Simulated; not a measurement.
# ScO2Cu, BLYP: a self-consistent calculation at fixed positions

Program: an electronic-structure code (development build), plane waves with its own PAW datasets. The cell is strained, with displaced atoms. It was generated, and needn't be a real material.

## Input

Lengths are in Å, energies in eV and positions fractional. Keys for the starting density, mixing and convergence are left out.

```yaml
crystal:
  lattice:
    - [1.621421, 2.812695, -0.004422]
    - [-1.628048, 2.816521, 0.002666]
    - [-1.638397, 0.938316, 5.766369]
  atoms:
    - { symbol: Sc, position: [0.530511, 0.9525, 0.517692] }
    - { symbol: O, position: [0.100975, 0.785805, 0.320449] }
    - { symbol: O, position: [0.904275, 0.210837, 0.688419] }
    - { symbol: Cu, position: [0.018708, 0.988799, 0.005219] }
kpoints:
  mp_grid: { grid: [6, 7, 3], shift: [0.5, 0.0, 0.0] }
magnetization:
  spin_polarized: false
scf:
  occupations: { method: fermi_dirac, width: 0.0295 }
  lower_state_search: "off"
hamiltonian:
  pseudopotentials: { kind: paw }
  xc: blyp
basis:
  ecutwfc: 420
```

## Result

- Free energy: -9919.7942 eV per cell, -2479.9485 eV per atom (its zero depends on the PAW datasets)
- Energy extrapolated to zero smearing: -9919.7942 eV per cell
- Valence electrons: 42
- k-points at the start of the run: 63
- Spin: not polarised

Electrons near each atom are the smooth valence density's integral over a sphere (radii in Å: Sc 1.40, O 0.95, Cu 1.40). The spheres may overlap, only waves up to 11 Å⁻¹ are summed, and the values aren't ionic charges.

| Atom | Electrons |
|---|---|
| Sc 1 | 9.88 |
| O 2 | 5.75 |
| O 3 | 5.79 |
| Cu 4 | 19.06 |

Long-wave Fourier components of the smooth valence density, as its integral over the cell times exp(-iG·r), in electrons:

| h k l | d, Å | Re | Im |
|---|---|---|---|
| 0 0 1 | 5.763 | 3.93 | 0.53 |
| 0 0 2 | 2.881 | 14.4 | -1.95 |
| 0 1 1 | 2.782 | 15.1 | -0.69 |
| 1 1 0 | 2.778 | 14.6 | -1.34 |
| 1 0 0 | 2.773 | 15.1 | -0.62 |
| 1 0 -1 | 2.677 | 21.0 | -1.61 |
| 1 1 1 | 2.676 | 21.9 | -1.20 |
| 0 1 0 | 2.676 | 21.1 | 2.64 |
| 0 1 2 | 2.364 | 11.3 | 0.76 |
| 1 1 -1 | 2.359 | 11.0 | 0.75 |
| 1 0 1 | 2.352 | 11.0 | -3.12 |
| 1 0 -2 | 2.186 | 0.87 | -1.06 |
| 1 1 2 | 2.182 | 0.72 | -0.40 |
| 0 1 -1 | 2.180 | 1.17 | -0.83 |

This state isn't known to be the ground state.
